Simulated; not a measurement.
# Se2HgS4, r2SCAN: a self-consistent calculation at fixed positions

Program: an electronic-structure code (development build), plane waves with its own PAW datasets. The cell is a known structure type with other elements put in, then strained and with its atoms displaced. It was generated, and needn't be a real material.

## Input

Lengths are in Å, energies in eV and positions fractional. Keys for the starting density, mixing and convergence are left out.

```yaml
crystal:
  lattice:
    - [-0.019025, 5.641623, -0.007065]
    - [5.718524, -0.019025, 0.021724]
    - [2.829312, 2.817945, -5.359536]
  atoms:
    - { symbol: Se, position: [0.781712, 0.292358, 0.481474] }
    - { symbol: Hg, position: [0.94472, 0.979023, 0.019189] }
    - { symbol: S, position: [0.48789, 0.441546, 0.702265] }
    - { symbol: S, position: [0.598366, 0.121942, 0.273023] }
    - { symbol: S, position: [0.83407, 0.869021, 0.745468] }
    - { symbol: S, position: [0.142757, 0.559624, 0.24461] }
    - { symbol: Se, position: [0.499575, 0.505004, 0.059188] }
kpoints:
  mp_grid: { grid: [4, 4, 4], shift: [0.5, 0.0, 0.0] }
magnetization:
  spin_polarized: false
scf:
  occupations: { method: cold, width: 0.0966 }
  lower_state_search: "off"
hamiltonian:
  pseudopotentials: { kind: paw }
  xc: r2scan
basis:
  ecutwfc: 500
```

## Result

- Free energy: -28401.6647 eV per cell, -4057.3807 eV per atom (its zero depends on the PAW datasets)
- Energy extrapolated to zero smearing: -28401.6640 eV per cell
- Valence electrons: 76
- k-points at the start of the run: 32
- Spin: not polarised

Electrons near each atom are the smooth valence density's integral over a sphere (radii in Å: Se 1.40, Hg 1.40, S 1.32). The spheres may overlap, only waves up to 11 Å⁻¹ are summed, and the values aren't ionic charges.

| Atom | Electrons |
|---|---|
| Se 1 | 15.42 |
| Hg 2 | 18.58 |
| S 3 | 5.30 |
| S 4 | 5.35 |
| S 5 | 5.37 |
| S 6 | 5.91 |
| Se 7 | 15.52 |

Long-wave Fourier components of the smooth valence density, as its integral over the cell times exp(-iG·r), in electrons:

| h k l | d, Å | Re | Im |
|---|---|---|---|
| 0 0 1 | 5.367 | 13.9 | -8.72 |
| 0 1 0 | 5.063 | -2.72 | -10.2 |
| 0 1 1 | 5.031 | 3.53 | 19.7 |
| 1 0 1 | 4.999 | -0.17 | -6.45 |
| 1 0 0 | 4.989 | 1.60 | 21.4 |
| 1 -1 0 | 4.029 | 15.1 | 3.83 |
| 1 1 1 | 4.003 | 14.9 | 7.62 |
| 1 -1 1 | 3.233 | 35.5 | 10.8 |
| 1 1 0 | 3.214 | 33.3 | 10.4 |
| 1 -1 -1 | 3.211 | 32.1 | -2.22 |
| 1 1 2 | 3.203 | 31.9 | -18.0 |
| 0 1 -1 | 3.043 | 8.29 | 9.87 |
| 1 0 2 | 3.025 | 4.83 | 18.5 |
| 0 1 2 | 3.023 | 5.47 | -2.85 |

This state isn't known to be the ground state.
